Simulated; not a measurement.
# CoO2H2, HSE06: a self-consistent calculation at fixed positions

Program: an electronic-structure code (development build), plane waves with its own PAW datasets. The cell is a known structure type with other elements put in, at an estimated volume. It was generated, and needn't be a real material.

## Input

Lengths are in Å, energies in eV and positions fractional. Keys for the starting density, mixing and convergence are left out.

```yaml
crystal:
  lattice:
    - [3.02880694, 0.0, 0.0]
    - [-1.51440397, 2.62302592, 0.0]
    - [0.0, 0.0, 4.59805297]
  atoms:
    - { symbol: Co, position: [0.0, 0.0, 0.0], spin: 3.0 }
    - { symbol: O, position: [0.3333, 0.6667, 0.7813] }
    - { symbol: O, position: [0.6667, 0.3333, 0.2187] }
    - { symbol: H, position: [0.3616, 0.6384, 0.5839] }
    - { symbol: H, position: [0.6384, 0.3616, 0.4161] }
kpoints:
  mp_grid: { grid: [7, 7, 4], shift: [0, 0, 0] }
magnetization:
  spin_polarized: true
scf:
  occupations: { method: fermi_dirac }
hamiltonian:
  pseudopotentials: { kind: paw }
  xc: hse06
basis:
  ecutwfc: 420
```

## Result

- Free energy: -6291.0823 eV per cell, -1258.2165 eV per atom (its zero depends on the PAW datasets)
- Energy extrapolated to zero smearing: -6291.0823 eV per cell
- Valence electrons: 31
- k-points at the start of the run: 60
- Spin: collinear
- Total spin moment of the cell: about 3.0 μB

Electrons near each atom are the smooth valence density's integral over a sphere (radii in Å: Co 1.39, O 0.95, H 0.66). The spheres may overlap, only waves up to 11 Å⁻¹ are summed, and the values aren't ionic charges. The spin moments are the program's own, from other spheres that don't overlap.

| Atom | Electrons | Spin moment, μB |
|---|---|---|
| Co 1 | 16.91 | 2.60 |
| O 2 | 6.02 | 0.05 |
| O 3 | 6.02 | 0.05 |
| H 4 | 1.20 | 0.00 |
| H 5 | 1.20 | 0.00 |

Long-wave Fourier components of the smooth valence density, as the integral over the cell of the density times exp(-iG·r), in electrons:

| h k l | d, Å | Re | Im |
|---|---|---|---|
| 0 0 1 | 4.598 | 15.5 | 0.00 |
| 0 1 0 | 2.623 | 6.95 | 0.00 |
| 1 0 0 | 2.623 | 6.95 | 0.00 |
| 1 -1 0 | 2.623 | 7.41 | 0.00 |
| 0 0 2 | 2.299 | 4.15 | 0.00 |
| 0 1 1 | 2.278 | 3.89 | 0.00 |
| 0 1 -1 | 2.278 | 16.8 | 0.00 |
| 1 0 1 | 2.278 | 16.8 | 0.00 |
| 1 0 -1 | 2.278 | 3.89 | 0.00 |
| 1 -1 1 | 2.278 | 3.62 | 0.00 |
| 1 -1 -1 | 2.278 | 16.6 | 0.00 |
| 0 1 2 | 1.729 | 9.25 | 0.00 |
| 0 1 -2 | 1.729 | 11.7 | 0.00 |
| 1 0 2 | 1.729 | 11.7 | 0.00 |

This state isn't known to be the ground state. A hybrid can settle in a wrong state on a partly filled d or f shell, so these values are doubtful.
